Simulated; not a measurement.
# LuO6BeBa2, a composed functional: a self-consistent calculation at fixed positions

Program: an electronic-structure code (development build), plane waves with its own PAW datasets. The cell is a known structure type with other elements put in, at an estimated volume. It was generated, and needn't be a real material.

## Input

Lengths are in Å, energies in eV and positions fractional. Keys for the starting density, mixing and convergence are left out.

```yaml
crystal:
  lattice:
    - [0.0, 4.096831, 4.096831]
    - [4.096831, 0.0, 4.096831]
    - [4.096831, 4.096831, 0.0]
  atoms:
    - { symbol: Lu, position: [0.0, 0.0, 0.0] }
    - { symbol: O, position: [0.7369, 0.2631, 0.2631] }
    - { symbol: O, position: [0.2631, 0.7369, 0.2631] }
    - { symbol: O, position: [0.2631, 0.7369, 0.7369] }
    - { symbol: O, position: [0.7369, 0.2631, 0.7369] }
    - { symbol: O, position: [0.2631, 0.2631, 0.7369] }
    - { symbol: O, position: [0.7369, 0.7369, 0.2631] }
    - { symbol: Be, position: [0.5, 0.5, 0.5] }
    - { symbol: Ba, position: [0.25, 0.25, 0.25] }
    - { symbol: Ba, position: [0.75, 0.75, 0.75] }
kpoints:
  mp_grid: { grid: [4, 4, 4], shift: [0.0, 0.0, 0.0] }
magnetization:
  spin_polarized: false
scf:
  occupations: { method: fermi_dirac, width: 0.1377 }
  lower_state_search: "off"
hamiltonian:
  pseudopotentials: { kind: paw }
  xc:
    exchange: { pbe: { weight: 1.0, kappa: 0.884, mu: 0.1179 } }
    correlation: pbesol
basis:
  ecutwfc: 420
```

## Result

- Free energy: -29778.9243 eV per cell, -2977.8924 eV per atom (its zero depends on the PAW datasets)
- Energy extrapolated to zero smearing: -29778.6128 eV per cell
- Valence electrons: 83
- k-points at the start of the run: 8
- Spin: not polarised

Electrons near each atom are the smooth valence density's integral over a sphere (radii in Å: Lu 1.40, O 0.95, Be 1.31, Ba 1.40). The spheres may overlap, only waves up to 11 Å⁻¹ are summed, and the values aren't ionic charges.

| Atom | Electrons |
|---|---|
| Lu 1 | 23.44 |
| O 2 | 5.54 |
| O 3 | 5.54 |
| O 4 | 5.54 |
| O 5 | 5.54 |
| O 6 | 5.54 |
| O 7 | 5.54 |
| Be 8 | 2.29 |
| Ba 9 | 7.38 |
| Ba 10 | 7.38 |

Long-wave Fourier components of the smooth valence density, as its integral over the cell times exp(-iG·r), in electrons:

| h k l | d, Å | Re | Im |
|---|---|---|---|
| 0 0 1 | 4.731 | 17.2 | 0.00 |
| 0 1 0 | 4.731 | 17.2 | 0.00 |
| 1 0 0 | 4.731 | 17.2 | 0.00 |
| 1 1 1 | 4.731 | 17.2 | 0.00 |
| 0 1 1 | 4.097 | 20.5 | 0.00 |
| 1 0 1 | 4.097 | 20.5 | 0.00 |
| 1 1 0 | 4.097 | 20.5 | 0.00 |
| 1 2 1 | 2.897 | 15.2 | 0.00 |
| 2 1 1 | 2.897 | 15.2 | 0.00 |
| 0 1 -1 | 2.897 | 15.2 | 0.00 |
| 1 0 -1 | 2.897 | 15.2 | 0.00 |
| 1 1 2 | 2.897 | 15.2 | 0.00 |
| 1 -1 0 | 2.897 | 15.2 | 0.00 |
| 0 1 2 | 2.470 | 15.5 | 0.00 |

This state isn't known to be the ground state.
